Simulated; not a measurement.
# Ba2Zn2P2F2, PBE: a self-consistent calculation at fixed positions

Program: an electronic-structure code (development build), plane waves with its own PAW datasets. The cell matches entry 7203812 of the Crystallography Open Database, at 1.013 times its volume per atom.

## Input

Lengths are in Å, energies in eV and positions fractional. Keys for the starting density, mixing and convergence are left out.

```yaml
crystal:
  lattice:
    - [4.174168, 0.0, 0.0]
    - [0.0, 4.174168, 0.0]
    - [0.0, 0.0, 9.497996]
  atoms:
    - { symbol: Ba, position: [0.25, 0.25, 0.33177] }
    - { symbol: Ba, position: [0.75, 0.75, 0.66823] }
    - { symbol: Zn, position: [0.25, 0.75, 0.0] }
    - { symbol: Zn, position: [0.75, 0.25, 0.0] }
    - { symbol: P, position: [0.75, 0.75, 0.1491] }
    - { symbol: P, position: [0.25, 0.25, 0.8509] }
    - { symbol: F, position: [0.25, 0.75, 0.5] }
    - { symbol: F, position: [0.75, 0.25, 0.5] }
kpoints:
  mp_grid: { grid: [4, 4, 2], shift: [0.0, 0.0, 0.0] }
magnetization:
  spin_polarized: false
scf:
  occupations: { method: fermi_dirac }
  lower_state_search: "off"
hamiltonian:
  pseudopotentials: { kind: paw }
  xc: pbe
basis:
  ecutwfc: 420
```

## Result

- Free energy: -21674.8473 eV per cell, -2709.3559 eV per atom (its zero depends on the PAW datasets)
- Energy extrapolated to zero smearing: -21674.8414 eV per cell
- Valence electrons: 68
- k-points at the start of the run: 12
- Spin: not polarised

Electrons near each atom are the smooth valence density's integral over a sphere (radii in Å: Ba 1.40, Zn 1.40, P 1.39, F 0.96). The spheres may overlap, only waves up to 11 Å⁻¹ are summed, and the values aren't ionic charges.

| Atom | Electrons |
|---|---|
| Ba 1 | 7.38 |
| Ba 2 | 7.38 |
| Zn 3 | 11.30 |
| Zn 4 | 11.30 |
| P 5 | 4.59 |
| P 6 | 4.59 |
| F 7 | 6.71 |
| F 8 | 6.71 |

Long-wave Fourier components of the smooth valence density, as its integral over the cell times exp(-iG·r), in electrons:

| h k l | d, Å | Re | Im |
|---|---|---|---|
| 0 0 1 | 9.498 | 6.02 | 0.00 |
| 0 0 2 | 4.749 | 24.7 | 0.00 |
| 0 1 1 | 3.821 | -4.08 | 0.00 |
| 0 1 -1 | 3.821 | 4.08 | 0.00 |
| 1 0 1 | 3.821 | -4.08 | 0.00 |
| 1 0 -1 | 3.821 | 4.08 | 0.00 |
| 0 0 3 | 3.166 | 9.62 | 0.00 |
| 0 1 2 | 3.135 | 10.2 | 0.00 |
| 0 1 -2 | 3.135 | -10.2 | 0.00 |
| 1 0 2 | 3.135 | 10.2 | 0.00 |
| 1 0 -2 | 3.135 | -10.2 | 0.00 |
| 1 1 0 | 2.952 | 17.5 | 0.00 |
| 1 -1 0 | 2.952 | -17.5 | 0.00 |
| 1 1 1 | 2.819 | 6.73 | 0.00 |

This state isn't known to be the ground state.
